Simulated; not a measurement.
# C2Cl6F5Si2, a composed functional: a self-consistent calculation at fixed positions

Program: an electronic-structure code (development build), plane waves with its own PAW datasets. The cell is a crystal's, with a point defect. It was generated, and needn't be a real material.

## Input

Lengths are in Å, energies in eV and positions fractional. Keys for the starting density, mixing and convergence are left out.

```yaml
crystal:
  lattice:
    - [5.752486, 4.640669, -0.00172]
    - [5.744363, -4.630588, -0.006163]
    - [0.295977, -0.00269, -6.147276]
  atoms:
    - { symbol: C, position: [0.361766, 0.364162, 0.230922] }
    - { symbol: C, position: [0.648689, 0.64475, 0.764279] }
    - { symbol: Cl, position: [0.300201, 0.951786, 0.1869] }
    - { symbol: Cl, position: [0.06244, 0.693519, 0.8023] }
    - { symbol: Cl, position: [0.683218, 0.048635, 0.822421] }
    - { symbol: Cl, position: [0.957178, 0.290991, 0.201208] }
    - { symbol: F, position: [0.631471, 0.644017, 0.972657] }
    - { symbol: Cl, position: [0.16136, 0.189329, 0.653175] }
    - { symbol: Cl, position: [0.82723, 0.834697, 0.367009] }
    - { symbol: Si, position: [0.188726, 0.194074, 0.31436] }
    - { symbol: Si, position: [0.785492, 0.79781, 0.726443] }
    - { symbol: F, position: [0.512816, 0.287733, 0.306031] }
    - { symbol: F, position: [0.710945, 0.477705, 0.675558] }
    - { symbol: F, position: [0.473995, 0.705622, 0.697832] }
    - { symbol: F, position: [0.297116, 0.519261, 0.311218] }
kpoints:
  mp_grid: { grid: [3, 3, 3], shift: [0.5, 0.0, 0.5] }
magnetization:
  spin_polarized: false
scf:
  occupations: { method: fermi_dirac, width: 0.1072 }
  lower_state_search: "off"
hamiltonian:
  pseudopotentials: { kind: paw }
  xc: { exchange: { rpw86: 0.74, rpbe: 0.26 }, correlation: lyp }
basis:
  ecutwfc: 420
```

## Result

- Free energy: -12435.5551 eV per cell, -829.0370 eV per atom (its zero depends on the PAW datasets)
- Energy extrapolated to zero smearing: -12435.4808 eV per cell
- Valence electrons: 93
- k-points at the start of the run: 14
- Spin: not polarised

Electrons near each atom are the smooth valence density's integral over a sphere (radii in Å: C 1.06, Cl 1.28, F 0.96, Si 1.40). The spheres may overlap, only waves up to 11 Å⁻¹ are summed, and the values aren't ionic charges.

| Atom | Electrons |
|---|---|
| C 1 | 5.72 |
| C 2 | 6.02 |
| Cl 3 | 6.33 |
| Cl 4 | 6.24 |
| Cl 5 | 6.33 |
| Cl 6 | 6.43 |
| F 7 | 6.93 |
| Cl 8 | 6.26 |
| Cl 9 | 6.20 |
| Si 10 | 4.72 |
| Si 11 | 4.68 |
| F 12 | 6.96 |
| F 13 | 6.83 |
| F 14 | 6.85 |
| F 15 | 6.93 |

Long-wave Fourier components of the smooth valence density, as its integral over the cell times exp(-iG·r), in electrons:

| h k l | d, Å | Re | Im |
|---|---|---|---|
| 1 0 0 | 7.220 | -10.3 | 3.86 |
| 0 1 0 | 7.207 | -9.67 | 4.59 |
| 0 0 1 | 6.147 | -3.05 | 1.27 |
| 1 1 0 | 5.742 | -3.74 | -6.23 |
| 1 0 1 | 4.751 | -18.7 | 3.17 |
| 0 1 1 | 4.751 | -16.8 | 3.59 |
| 1 -1 0 | 4.636 | 17.5 | 2.18 |
| 1 0 -1 | 4.613 | 16.1 | 4.44 |
| 0 1 -1 | 4.606 | 20.1 | 6.65 |
| 1 1 1 | 4.302 | 12.8 | -6.47 |
| 1 1 -1 | 4.097 | -14.1 | -4.24 |
| 1 -1 -1 | 3.703 | -4.53 | 0.86 |
| 1 -1 1 | 3.700 | -5.49 | 0.26 |
| 2 0 0 | 3.610 | -6.75 | -6.38 |

This state isn't known to be the ground state.
